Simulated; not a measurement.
# F6LiYbRb2, PBE: a self-consistent calculation at fixed positions

Program: an electronic-structure code (development build), plane waves with its own PAW datasets. The cell is a known structure type with other elements put in, at an estimated volume. It was generated, and needn't be a real material.

## Input

Lengths are in Å, energies in eV and positions fractional. Keys for the starting density, mixing and convergence are left out.

```yaml
crystal:
  lattice:
    - [0.0, 4.31274608, 4.31274608]
    - [4.31274608, 0.0, 4.31274608]
    - [4.31274608, 4.31274608, 0.0]
  atoms:
    - { symbol: F, position: [0.756, 0.244, 0.244] }
    - { symbol: F, position: [0.244, 0.756, 0.244] }
    - { symbol: F, position: [0.244, 0.756, 0.756] }
    - { symbol: F, position: [0.756, 0.244, 0.756] }
    - { symbol: F, position: [0.244, 0.244, 0.756] }
    - { symbol: F, position: [0.756, 0.756, 0.244] }
    - { symbol: Li, position: [0.5, 0.5, 0.5] }
    - { symbol: Yb, position: [0.0, 0.0, 0.0] }
    - { symbol: Rb, position: [0.25, 0.25, 0.25] }
    - { symbol: Rb, position: [0.75, 0.75, 0.75] }
kpoints:
  mp_grid: { grid: [4, 4, 4], shift: [0.0, 0.0, 0.0] }
magnetization:
  spin_polarized: true
scf:
  occupations: { method: cold, width: 0.1433 }
hamiltonian:
  pseudopotentials: { kind: paw }
  xc: pbe
basis:
  ecutwfc: 420
```

## Result

- Free energy: -25399.2470 eV per cell, -2539.9247 eV per atom (its zero depends on the PAW datasets)
- Energy extrapolated to zero smearing: -25399.2324 eV per cell
- Valence electrons: 87
- k-points at the start of the run: 36 (the crystal's symmetry wasn't imposed)
- Spin: collinear
- Total spin moment of the cell: about 1.0 μB

Electrons near each atom are the smooth valence density's integral over a sphere (radii in Å: F 0.96, Li 1.40, Yb 1.40, Rb 1.40). The spheres may overlap, only waves up to 11 Å⁻¹ are summed, and the values aren't ionic charges. The spin moments are the program's own, from other spheres that don't overlap.

| Atom | Electrons | Spin moment, μB |
|---|---|---|
| F 1 | 6.73 | 0.01 |
| F 2 | 6.73 | 0.01 |
| F 3 | 6.73 | 0.01 |
| F 4 | 6.73 | 0.01 |
| F 5 | 6.73 | 0.01 |
| F 6 | 6.73 | 0.01 |
| Li 7 | 2.69 | 0.00 |
| Yb 8 | 22.41 | 0.92 |
| Rb 9 | 7.46 | 0.00 |
| Rb 10 | 7.46 | 0.00 |

Long-wave Fourier components of the smooth valence density, as its integral over the cell times exp(-iG·r), in electrons:

| h k l | d, Å | Re | Im |
|---|---|---|---|
| 0 0 1 | 4.980 | 19.3 | 0.00 |
| 0 1 0 | 4.980 | 19.3 | 0.00 |
| 1 0 0 | 4.980 | 19.3 | 0.00 |
| 1 1 1 | 4.980 | 19.3 | 0.00 |
| 0 1 1 | 4.313 | 22.3 | 0.00 |
| 1 0 1 | 4.313 | 22.3 | 0.00 |
| 1 1 0 | 4.313 | 22.3 | 0.00 |
| 1 2 1 | 3.050 | 15.7 | 0.00 |
| 2 1 1 | 3.050 | 15.7 | 0.00 |
| 0 1 -1 | 3.050 | 15.7 | 0.00 |
| 1 0 -1 | 3.050 | 15.7 | 0.00 |
| 1 1 2 | 3.050 | 15.7 | 0.00 |
| 1 -1 0 | 3.050 | 15.7 | 0.00 |
| 0 1 2 | 2.601 | 12.8 | 0.00 |

This state isn't known to be the ground state.
